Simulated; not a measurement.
# RuO3Y, r2SCAN: a self-consistent calculation at fixed positions

Program: an electronic-structure code (development build), plane waves with its own PAW datasets. The system is an isolated atom, molecule or cluster in a periodic box.

## Input

Lengths are in Å, energies in eV and positions fractional. Keys for the starting density, mixing and convergence are left out.

```yaml
crystal:
  lattice:
    - [13.937304, 0.0, 0.0]
    - [0.0, 11.421672, 0.0]
    - [0.0, 0.0, 11.777539]
  atoms:
    - { symbol: Ru, position: [0.565308446, 0.520638052, 0.477247367], spin: 2 }
    - { symbol: O, position: [0.45155156, 0.460511206, 0.547936772] }
    - { symbol: O, position: [0.682387595, 0.578626304, 0.405932894] }
    - { symbol: O, position: [0.489611512, 0.612433242, 0.375856145] }
    - { symbol: "Y", position: [0.317612405, 0.387566758, 0.624143855] }
kpoints:
  mp_grid: { grid: [1, 1, 1], shift: [0.0, 0.0, 0.0] }
magnetization:
  spin_polarized: true
scf:
  occupations: { method: fermi_dirac, width: 0.0201 }
hamiltonian:
  pseudopotentials: { kind: paw }
  xc: r2scan
basis:
  ecutwfc: 500
```

## Result

- Free energy: -11445.8399 eV per cell, -2289.1680 eV per atom (its zero depends on the PAW datasets)
- Energy extrapolated to zero smearing: -11445.8397 eV per cell
- Valence electrons: 45
- k-points at the start of the run: 1
- Spin: collinear
- Total spin moment of the cell: about 3.0 μB

Electrons near each atom are the smooth valence density's integral over a sphere (radii in Å: Ru 1.40, O 0.95, Y 1.40). The spheres may overlap, only waves up to 11 Å⁻¹ are summed, and the values aren't ionic charges. The spin moments are the program's own, from other spheres that don't overlap.

| Atom | Electrons | Spin moment, μB |
|---|---|---|
| Ru 1 | 15.14 | 1.40 |
| O 2 | 5.63 | 0.02 |
| O 3 | 5.42 | 0.39 |
| O 4 | 5.42 | 0.54 |
| Y 5 | 8.68 | -0.01 |

Long-wave Fourier components of the smooth valence density, as its integral over the cell times exp(-iG·r), in electrons:

| h k l | d, Å | Re | Im |
|---|---|---|---|
| 1 0 0 | 13.937 | -32.7 | 0.34 |
| 0 0 1 | 11.777 | -37.2 | -1.26 |
| 0 1 0 | 11.422 | -38.3 | 1.07 |
| 1 0 1 | 8.996 | 38.2 | 0.85 |
| 1 0 -1 | 8.996 | 17.7 | -5.31 |
| 1 1 0 | 8.834 | 19.5 | -4.94 |
| 1 -1 0 | 8.834 | 37.8 | 0.82 |
| 0 1 1 | 8.199 | 41.6 | 0.23 |
| 0 1 -1 | 8.199 | 23.1 | -2.92 |
| 1 1 1 | 7.067 | -31.8 | 0.51 |
| 1 1 -1 | 7.067 | -4.23 | 10.5 |
| 1 -1 1 | 7.067 | -34.1 | 0.81 |
| 1 -1 -1 | 7.067 | -29.3 | 1.05 |
| 2 0 0 | 6.969 | 10.5 | -3.59 |

A later search on this cell and these settings reached a state 7.5 meV per atom lower, so the state above isn't the ground state.
